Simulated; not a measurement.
# O4Pd2Co2, LDA with spin-orbit coupling: a self-consistent calculation at fixed positions

Program: an electronic-structure code (development build), plane waves with its own PAW datasets. The cell is a known structure type with other elements put in, at an estimated volume. It was generated, and needn't be a real material.

## Input

Lengths are in Å, energies in eV and positions fractional. Keys for the starting density, mixing and convergence are left out.

```yaml
crystal:
  lattice:
    - [1.49521745, 2.5897906, 0.0]
    - [-1.49521745, 2.5897906, 0.0]
    - [0.0, 0.0, 11.23114562]
  atoms:
    - { symbol: O, position: [0.3333, 0.3334, 0.0841] }
    - { symbol: O, position: [0.6666, 0.6667, 0.5841] }
    - { symbol: O, position: [0.3333, 0.3334, 0.4159] }
    - { symbol: O, position: [0.6667, 0.6667, 0.9159] }
    - { symbol: Pd, position: [0.3333, 0.3334, 0.25], spin: 1, spin_axis: [0.0, 0.0, 1.0] }
    - { symbol: Pd, position: [0.6666, 0.6667, 0.75], spin: 1, spin_axis: [0.0, 0.0, 1.0] }
    - { symbol: Co, position: [0.0, 0.0, 0.0], spin: 3, spin_axis: [0.0, 0.0, 1.0] }
    - { symbol: Co, position: [0.0, 0.0, 0.5], spin: 3, spin_axis: [0.0, 0.0, 1.0] }
kpoints:
  mp_grid: { grid: [7, 7, 2], shift: [0.0, 0.0, 0.5] }
magnetization:
  noncollinear: true
  spin_orbit: true
scf:
  occupations: { method: fermi_dirac }
hamiltonian:
  pseudopotentials: { kind: paw_fr }
  xc: lda
basis:
  ecutwfc: 420
```

## Result

- Free energy: -26036.2091 eV per cell, -3254.5261 eV per atom (its zero depends on the PAW datasets)
- Energy extrapolated to zero smearing: -26036.1515 eV per cell
- Valence electrons: 94
- k-points at the start of the run: 98
- Spin: spinor wavefunctions, with every site's spin moment under 0.01 μB

Electrons near each atom are the smooth valence density's integral over a sphere (radii in Å: O 0.95, Pd 1.40, Co 1.39). The spheres may overlap, only waves up to 11 Å⁻¹ are summed, and the values aren't ionic charges.

| Atom | Electrons |
|---|---|
| O 1 | 5.70 |
| O 2 | 5.70 |
| O 3 | 5.70 |
| O 4 | 5.70 |
| Pd 5 | 17.71 |
| Pd 6 | 17.71 |
| Co 7 | 17.39 |
| Co 8 | 17.39 |

Long-wave Fourier components of the smooth valence density, as its integral over the cell times exp(-iG·r), in electrons:

| h k l | d, Å | Re | Im |
|---|---|---|---|
| 0 0 2 | 5.616 | 10.1 | 0.00 |
| 0 0 4 | 2.808 | 37.6 | 0.00 |
| 0 1 0 | 2.590 | 5.13 | 0.01 |
| 1 0 0 | 2.590 | 5.13 | 0.00 |
| 1 1 0 | 2.590 | 5.13 | 0.00 |
| 0 1 1 | 2.524 | -23.7 | 0.01 |
| 0 1 -1 | 2.524 | 23.7 | -0.01 |
| 1 0 1 | 2.524 | -23.7 | -0.01 |
| 1 0 -1 | 2.524 | 23.7 | 0.01 |
| 1 1 1 | 2.524 | 23.7 | 0.00 |
| 1 1 -1 | 2.524 | -23.7 | 0.00 |
| 0 1 2 | 2.352 | 27.2 | 0.00 |
| 0 1 -2 | 2.352 | 27.2 | 0.00 |
| 1 0 2 | 2.352 | 27.2 | 0.00 |

This state isn't known to be the ground state.
